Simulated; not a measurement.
# F2Se2Ta2, a composed functional: a self-consistent calculation at fixed positions

Program: an electronic-structure code (development build), plane waves with its own PAW datasets. The cell is a known structure type with other elements put in, then strained and with its atoms displaced. It was generated, and needn't be a real material.

## Input

Lengths are in Å, energies in eV and positions fractional. Keys for the starting density, mixing and convergence are left out.

```yaml
crystal:
  lattice:
    - [3.613108, 0.065659, 0.013595]
    - [0.065659, 3.870961, -0.027029]
    - [0.024139, -0.047991, 6.710649]
  atoms:
    - { symbol: F, position: [0.743679, 0.224091, 0.009985] }
    - { symbol: F, position: [0.252996, 0.764547, 0.99521] }
    - { symbol: Se, position: [0.231641, 0.243032, 0.646985] }
    - { symbol: Se, position: [0.705884, 0.76607, 0.353104] }
    - { symbol: Ta, position: [0.224506, 0.232832, 0.2292] }
    - { symbol: Ta, position: [0.705799, 0.760605, 0.76487] }
kpoints:
  mp_grid: { grid: [5, 5, 3], shift: [0.5, 0.5, 0.0] }
magnetization:
  spin_polarized: false
scf:
  occupations: { method: cold, width: 0.0835 }
  lower_state_search: "off"
hamiltonian:
  pseudopotentials: { kind: paw }
  xc: { exchange: { rpbe: 0.74, rpw86: 0.26 }, correlation: pbe }
basis:
  ecutwfc: 420
```

## Result

- Free energy: -32507.7179 eV per cell, -5417.9530 eV per atom (its zero depends on the PAW datasets)
- Energy extrapolated to zero smearing: -32507.7171 eV per cell
- Valence electrons: 72
- k-points at the start of the run: 38
- Spin: not polarised

Electrons near each atom are the smooth valence density's integral over a sphere (radii in Å: F 0.96, Se 1.40, Ta 1.40). The spheres may overlap, only waves up to 11 Å⁻¹ are summed, and the values aren't ionic charges.

| Atom | Electrons |
|---|---|
| F 1 | 6.71 |
| F 2 | 6.71 |
| Se 3 | 15.22 |
| Se 4 | 15.22 |
| Ta 5 | 10.94 |
| Ta 6 | 10.95 |

Long-wave Fourier components of the smooth valence density, as its integral over the cell times exp(-iG·r), in electrons:

| h k l | d, Å | Re | Im |
|---|---|---|---|
| 0 0 1 | 6.710 | -2.06 | -0.16 |
| 0 1 0 | 3.869 | 4.79 | 0.03 |
| 1 0 0 | 3.611 | -3.19 | -0.59 |
| 0 1 -1 | 3.373 | -2.95 | 0.70 |
| 0 0 2 | 3.355 | -9.46 | -0.90 |
| 0 1 1 | 3.331 | 4.08 | -1.07 |
| 1 0 1 | 3.190 | 5.41 | 0.41 |
| 1 0 -1 | 3.170 | -3.96 | -0.57 |
| 1 1 0 | 2.688 | -20.7 | -5.61 |
| 1 -1 0 | 2.595 | 19.3 | 6.67 |
| 0 1 -2 | 2.553 | 21.6 | -0.41 |
| 0 1 2 | 2.517 | -21.5 | 0.37 |
| 1 1 -1 | 2.498 | 20.2 | 2.39 |
| 1 1 1 | 2.491 | 19.5 | 1.84 |

This state isn't known to be the ground state.
